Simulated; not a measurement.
# O4Cl2Cd2Bi2, r2SCAN: a self-consistent calculation at fixed positions

Program: an electronic-structure code (development build), plane waves with its own PAW datasets. The cell is strained, with displaced atoms. It was generated, and needn't be a real material.

## Input

Lengths are in Å, energies in eV and positions fractional. Keys for the starting density, mixing and convergence are left out.

```yaml
crystal:
  lattice:
    - [7.712683, -0.01231, -0.002226]
    - [-0.006716, 4.197741, 0.023743]
    - [-1.232734, 0.036016, 5.996428]
  atoms:
    - { symbol: O, position: [0.8493, 0.206224, 0.521301] }
    - { symbol: O, position: [0.133465, 0.73486, 0.464387] }
    - { symbol: O, position: [0.363813, 0.235579, 0.535634] }
    - { symbol: O, position: [0.600306, 0.75914, 0.425123] }
    - { symbol: Cl, position: [0.825286, 0.748111, 0.056293] }
    - { symbol: Cl, position: [0.19228, 0.228469, 0.958619] }
    - { symbol: Cd, position: [0.900222, 0.783655, 0.701864] }
    - { symbol: Cd, position: [0.11619, 0.258967, 0.33104] }
    - { symbol: Bi, position: [0.581385, 0.268455, 0.352454] }
    - { symbol: Bi, position: [0.396923, 0.760526, 0.711024] }
kpoints:
  mp_grid: { grid: [3, 4, 3], shift: [0.0, 0.0, 0.5] }
magnetization:
  spin_polarized: false
scf:
  occupations: { method: fermi_dirac, width: 0.1487 }
  lower_state_search: "off"
hamiltonian:
  pseudopotentials: { kind: paw }
  xc: r2scan
basis:
  ecutwfc: 500
```

## Result

- Free energy: -45800.7385 eV per cell, -4580.0738 eV per atom (its zero depends on the PAW datasets)
- Energy extrapolated to zero smearing: -45800.7383 eV per cell
- Valence electrons: 108
- k-points at the start of the run: 19
- Spin: not polarised

Electrons near each atom are the smooth valence density's integral over a sphere (radii in Å: O 0.95, Cl 1.28, Cd 1.40, Bi 1.40). The spheres may overlap, only waves up to 11 Å⁻¹ are summed, and the values aren't ionic charges.

| Atom | Electrons |
|---|---|
| O 1 | 5.65 |
| O 2 | 5.59 |
| O 3 | 5.73 |
| O 4 | 5.70 |
| Cl 5 | 6.24 |
| Cl 6 | 6.24 |
| Cd 7 | 18.69 |
| Cd 8 | 18.77 |
| Bi 9 | 12.89 |
| Bi 10 | 12.56 |

Long-wave Fourier components of the smooth valence density, as its integral over the cell times exp(-iG·r), in electrons:

| h k l | d, Å | Re | Im |
|---|---|---|---|
| 1 0 0 | 7.554 | 10.8 | -3.73 |
| 0 0 1 | 5.996 | -34.7 | 1.04 |
| 1 0 -1 | 5.239 | 7.23 | -0.56 |
| 1 0 1 | 4.294 | -2.37 | 3.02 |
| 0 1 0 | 4.197 | 4.25 | -0.07 |
| 2 0 0 | 3.777 | 6.61 | 1.06 |
| 1 -1 0 | 3.671 | 18.2 | 0.64 |
| 1 1 0 | 3.668 | -13.1 | 3.79 |
| 2 0 -1 | 3.533 | 34.3 | 4.97 |
| 0 1 1 | 3.457 | -35.7 | 11.6 |
| 0 1 -1 | 3.421 | 33.3 | 0.81 |
| 1 -1 -1 | 3.293 | -2.56 | -0.90 |
| 1 1 -1 | 3.259 | 3.55 | -7.25 |
| 1 1 1 | 3.013 | -13.3 | 1.68 |

This state isn't known to be the ground state.
